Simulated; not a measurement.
# Ga4Sr4Sn4, a composed functional: a self-consistent calculation at fixed positions

Program: an electronic-structure code (development build), plane waves with its own PAW datasets. The cell is strained, with displaced atoms. It was generated, and needn't be a real material.

## Input

Lengths are in Å, energies in eV and positions fractional. Keys for the starting density, mixing and convergence are left out.

```yaml
crystal:
  lattice:
    - [4.519891, 0.055729, -0.022502]
    - [-2.211683, 4.029767, 0.098657]
    - [-0.092264, 0.41382, 18.59297]
  atoms:
    - { symbol: Ga, position: [0.303068, 0.671072, 0.168093] }
    - { symbol: Ga, position: [0.630765, 0.273116, 0.66623] }
    - { symbol: Ga, position: [0.292999, 0.640199, 0.333442] }
    - { symbol: Ga, position: [0.684327, 0.355162, 0.84343] }
    - { symbol: Sr, position: [0.964733, 0.001119, 0.994364] }
    - { symbol: Sr, position: [0.015986, 0.012065, 0.494138] }
    - { symbol: Sn, position: [0.386223, 0.674108, 0.622587] }
    - { symbol: Sn, position: [0.660932, 0.312815, 0.103318] }
    - { symbol: Sn, position: [0.320383, 0.632002, 0.879701] }
    - { symbol: Sn, position: [0.701514, 0.328337, 0.387867] }
    - { symbol: Sr, position: [0.013119, 0.008081, 0.235184] }
    - { symbol: Sr, position: [0.957825, 0.976619, 0.749265] }
kpoints:
  mp_grid: { grid: [5, 5, 1], shift: [0.5, 0.5, 0.5] }
magnetization:
  spin_polarized: false
scf:
  occupations: { method: fermi_dirac, width: 0.0677 }
  lower_state_search: "off"
hamiltonian:
  pseudopotentials: { kind: paw }
  xc: { exchange: { rpbe: 0.88, b88: 0.12 }, correlation: pbe }
basis:
  ecutwfc: 420
```

## Result

- Free energy: -53504.7068 eV per cell, -4458.7256 eV per atom (its zero depends on the PAW datasets)
- Energy extrapolated to zero smearing: -53504.6845 eV per cell
- Valence electrons: 148
- k-points at the start of the run: 13
- Spin: not polarised

Electrons near each atom are the smooth valence density's integral over a sphere (radii in Å: Ga 1.40, Sr 1.40, Sn 1.40). The spheres may overlap, only waves up to 11 Å⁻¹ are summed, and the values aren't ionic charges.

| Atom | Electrons |
|---|---|
| Ga 1 | 11.99 |
| Ga 2 | 12.03 |
| Ga 3 | 11.94 |
| Ga 4 | 12.02 |
| Sr 5 | 8.04 |
| Sr 6 | 8.01 |
| Sn 7 | 12.36 |
| Sn 8 | 12.28 |
| Sn 9 | 12.39 |
| Sn 10 | 12.35 |
| Sr 11 | 8.14 |
| Sr 12 | 8.14 |

Long-wave Fourier components of the smooth valence density, as its integral over the cell times exp(-iG·r), in electrons:

| h k l | d, Å | Re | Im |
|---|---|---|---|
| 0 0 1 | 18.579 | 2.03 | 1.31 |
| 0 0 2 | 9.290 | -16.7 | 0.60 |
| 0 0 3 | 6.193 | 0.34 | -1.18 |
| 0 0 4 | 4.645 | -38.3 | 4.89 |
| 0 1 0 | 4.054 | -15.3 | -3.09 |
| 0 1 1 | 3.997 | 4.24 | 0.73 |
| 1 0 0 | 3.989 | -13.8 | 1.59 |
| 0 1 -1 | 3.925 | -9.18 | -1.11 |
| 1 0 1 | 3.910 | -9.94 | -6.28 |
| 1 -1 0 | 3.906 | -19.4 | 4.39 |
| 1 0 -1 | 3.890 | 13.4 | 8.42 |
| 1 -1 -1 | 3.847 | -4.81 | -6.39 |
| 1 -1 1 | 3.800 | 5.10 | 3.84 |
| 0 1 2 | 3.777 | 7.40 | -13.8 |

This state isn't known to be the ground state.
